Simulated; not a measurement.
# LiSn3, a composed functional: a self-consistent calculation at fixed positions

Program: an electronic-structure code (development build), plane waves with its own PAW datasets. The cell is a known structure type with other elements put in, at an estimated volume. It was generated, and needn't be a real material.

## Input

Lengths are in Å, energies in eV and positions fractional. Keys for the starting density, mixing and convergence are left out.

```yaml
crystal:
  lattice:
    - [0.0, 4.353545, 0.0]
    - [4.353545, 0.0, 0.0]
    - [2.176773, 2.176773, -4.839652]
  atoms:
    - { symbol: Li, position: [0.5, 0.5, 0.0] }
    - { symbol: Sn, position: [0.0, 0.0, 0.0] }
    - { symbol: Sn, position: [0.75, 0.25, 0.5] }
    - { symbol: Sn, position: [0.25, 0.75, 0.5] }
kpoints:
  mp_grid: { grid: [3, 3, 2], shift: [0, 0, 0] }
magnetization:
  spin_polarized: false
scf:
  occupations: { method: fermi_dirac }
hamiltonian:
  pseudopotentials: { kind: paw }
  xc:
    exchange: pbe
    correlation: pbe
    exx: { coeff: 0.328, omega: 0.111 }
basis:
  ecutwfc: 420
```

## Result

The hybrid ran on the mesh above. Its free energy and density were then corrected to a 5×5×4 mesh, by adding the change that a PBE run showed between the two meshes.

- Free energy: -18293.9764 eV per cell, -4573.4941 eV per atom (its zero depends on the PAW datasets)
- Valence electrons: 45
- k-points at the start of the run: 8
- Spin: not polarised

Electrons near each atom are the smooth valence density's integral over a sphere (radii in Å: Li 1.40, Sn 1.40). The spheres may overlap, only waves up to 11 Å⁻¹ are summed, and the values aren't ionic charges.

| Atom | Electrons |
|---|---|
| Li 1 | 2.56 |
| Sn 2 | 12.17 |
| Sn 3 | 12.22 |
| Sn 4 | 12.22 |

Long-wave Fourier components of the smooth valence density, as its integral over the cell times exp(-iG·r), in electrons:

| h k l | d, Å | Re | Im |
|---|---|---|---|
| 0 0 1 | 4.840 | -8.69 | 0.00 |
| 0 1 1 | 3.970 | 7.87 | 0.00 |
| 1 0 1 | 3.970 | 7.87 | 0.00 |
| 0 1 0 | 3.970 | 7.85 | 0.00 |
| 1 0 0 | 3.970 | 7.85 | 0.00 |
| 1 1 1 | 3.078 | -6.55 | 0.00 |
| 1 -1 0 | 3.078 | -6.52 | 0.00 |
| 1 1 0 | 2.598 | 22.9 | 0.00 |
| 1 1 2 | 2.598 | 22.9 | 0.00 |
| 1 -1 1 | 2.598 | 22.9 | 0.00 |
| 1 -1 -1 | 2.598 | 22.9 | 0.00 |
| 0 1 2 | 2.592 | 5.41 | 0.00 |
| 0 1 -1 | 2.592 | 5.41 | 0.00 |
| 1 0 2 | 2.592 | 5.41 | 0.00 |

This state isn't known to be the ground state.
